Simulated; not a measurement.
# Co2O4, r2SCAN +U: a self-consistent calculation at fixed positions

Program: an electronic-structure code (development build), plane waves with its own PAW datasets. The cell is a known structure type with other elements put in, at an estimated volume. It was generated, and needn't be a real material.

## Input

Lengths are in Å, energies in eV and positions fractional. Keys for the starting density, mixing and convergence are left out.

```yaml
crystal:
  lattice:
    - [4.51425608, 0.0, 0.0]
    - [0.0, 4.51425608, 0.0]
    - [0.0, 0.0, 2.9674538]
  atoms:
    - { symbol: Co, position: [0.0, 0.0, 0.0], spin: 5.0 }
    - { symbol: Co, position: [0.5, 0.5, 0.5], spin: 5.0 }
    - { symbol: O, position: [0.304, 0.304, 0.0] }
    - { symbol: O, position: [0.696, 0.696, 0.0] }
    - { symbol: O, position: [0.804, 0.196, 0.5] }
    - { symbol: O, position: [0.196, 0.804, 0.5] }
kpoints:
  mp_grid: { grid: [4, 4, 6], shift: [0.0, 0.0, 0.5] }
magnetization:
  spin_polarized: true
scf:
  occupations: { method: fermi_dirac }
hamiltonian:
  pseudopotentials: { kind: paw }
  xc: r2scan
  hubbard:
    projectors: all-electron-ortho-atomic
    sites: [{ species: Co, l: d, u_eff: 2.8 }]
basis:
  ecutwfc: 500
```

## Result

- Free energy: -12529.1604 eV per cell, -2088.1934 eV per atom (its zero depends on the PAW datasets)
- Energy extrapolated to zero smearing: -12529.1176 eV per cell
- Valence electrons: 58
- k-points at the start of the run: 48 (the crystal's symmetry wasn't imposed)
- Spin: collinear
- Total spin moment of the cell: about 4.7 μB

Electrons near each atom are the smooth valence density's integral over a sphere (radii in Å: Co 1.39, O 0.95). The spheres may overlap, only waves up to 11 Å⁻¹ are summed, and the values aren't ionic charges. The spin moments are the program's own, from other spheres that don't overlap.

| Atom | Electrons | Spin moment, μB |
|---|---|---|
| Co 1 | 17.20 | 2.58 |
| Co 2 | 17.29 | 1.68 |
| O 3 | 5.60 | 0.05 |
| O 4 | 5.60 | 0.05 |
| O 5 | 5.61 | 0.02 |
| O 6 | 5.61 | 0.02 |

Long-wave Fourier components of the smooth valence density, as the integral over the cell of the density times exp(-iG·r), in electrons:

| h k l | d, Å | Re | Im |
|---|---|---|---|
| 0 1 0 | 4.514 | -0.05 | 0.00 |
| 1 0 0 | 4.514 | -0.05 | 0.00 |
| 1 1 0 | 3.192 | 27.3 | 0.00 |
| 1 -1 0 | 3.192 | 27.2 | 0.00 |
| 0 0 1 | 2.967 | -0.04 | 0.00 |
| 0 1 1 | 2.480 | 17.0 | 0.00 |
| 0 1 -1 | 2.480 | 17.0 | 0.00 |
| 1 0 1 | 2.480 | 17.0 | 0.00 |
| 1 0 -1 | 2.480 | 17.0 | 0.00 |
| 0 2 0 | 2.257 | 10.1 | 0.00 |
| 2 0 0 | 2.257 | 10.1 | 0.00 |
| 1 1 1 | 2.173 | -11.8 | 0.00 |
| 1 1 -1 | 2.173 | -11.8 | 0.00 |
| 1 -1 1 | 2.173 | 11.7 | 0.00 |

A later search on this cell and these settings reached a state 2.2 meV per atom lower, so the state above isn't the ground state.
